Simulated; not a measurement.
# Al2I6, PBE: a self-consistent calculation at fixed positions

Program: an electronic-structure code (development build), plane waves with its own PAW datasets. The cell is a known structure type with other elements put in, then strained and with its atoms displaced. It was generated, and needn't be a real material.

## Input

Lengths are in Å, energies in eV and positions fractional. Keys for the starting density, mixing and convergence are left out.

```yaml
crystal:
  lattice:
    - [3.553982, 6.087187, -0.078856]
    - [-3.60141, 6.114569, -0.119996]
    - [0.037679, -0.105148, 6.445408]
  atoms:
    - { symbol: Al, position: [0.004355, 0.008281, 0.001141] }
    - { symbol: Al, position: [0.99142, 0.996532, 0.498112] }
    - { symbol: I, position: [0.318854, 0.680336, 0.246853] }
    - { symbol: I, position: [0.335592, 0.989356, 0.747075] }
    - { symbol: I, position: [0.99562, 0.320963, 0.251764] }
    - { symbol: I, position: [0.674139, 0.327115, 0.753759] }
    - { symbol: I, position: [0.682715, 0.998321, 0.250695] }
    - { symbol: I, position: [0.988984, 0.67685, 0.747772] }
kpoints:
  mp_grid: { grid: [3, 3, 3], shift: [0.0, 0.0, 0.0] }
magnetization:
  spin_polarized: false
scf:
  occupations: { method: fermi_dirac }
  lower_state_search: "off"
hamiltonian:
  pseudopotentials: { kind: paw }
  xc: pbe
basis:
  ecutwfc: 420
```

## Result

- Free energy: -46156.6441 eV per cell, -5769.5805 eV per atom (its zero depends on the PAW datasets)
- Energy extrapolated to zero smearing: -46156.6407 eV per cell
- Valence electrons: 108
- k-points at the start of the run: 14
- Spin: not polarised

Electrons near each atom are the smooth valence density's integral over a sphere (radii in Å: Al 1.40, I 1.40). The spheres may overlap, only waves up to 11 Å⁻¹ are summed, and the values aren't ionic charges.

| Atom | Electrons |
|---|---|
| Al 1 | 1.87 |
| Al 2 | 1.88 |
| I 3 | 15.10 |
| I 4 | 15.09 |
| I 5 | 15.12 |
| I 6 | 15.10 |
| I 7 | 15.12 |
| I 8 | 15.09 |

Long-wave Fourier components of the smooth valence density, as the integral over the cell of the density times exp(-iG·r), in electrons:

| h k l | d, Å | Re | Im |
|---|---|---|---|
| 0 0 1 | 6.442 | -0.07 | -0.02 |
| 0 1 0 | 6.191 | 7.26 | 1.31 |
| 1 0 0 | 6.152 | 6.70 | 1.95 |
| 1 1 0 | 6.098 | 6.94 | -0.53 |
| 0 1 -1 | 4.524 | 0.42 | 0.59 |
| 1 1 -1 | 4.503 | 0.40 | 1.72 |
| 1 0 -1 | 4.464 | 0.46 | 1.99 |
| 1 0 1 | 4.434 | -1.29 | -1.84 |
| 0 1 1 | 4.406 | -1.25 | -0.96 |
| 1 1 1 | 4.359 | 1.28 | -1.83 |
| 1 -1 0 | 3.577 | -33.4 | 0.07 |
| 1 2 0 | 3.546 | -32.0 | -0.83 |
| 2 1 0 | 3.523 | -32.8 | -0.21 |
| 0 0 2 | 3.221 | -63.4 | -0.28 |

This state isn't known to be the ground state.
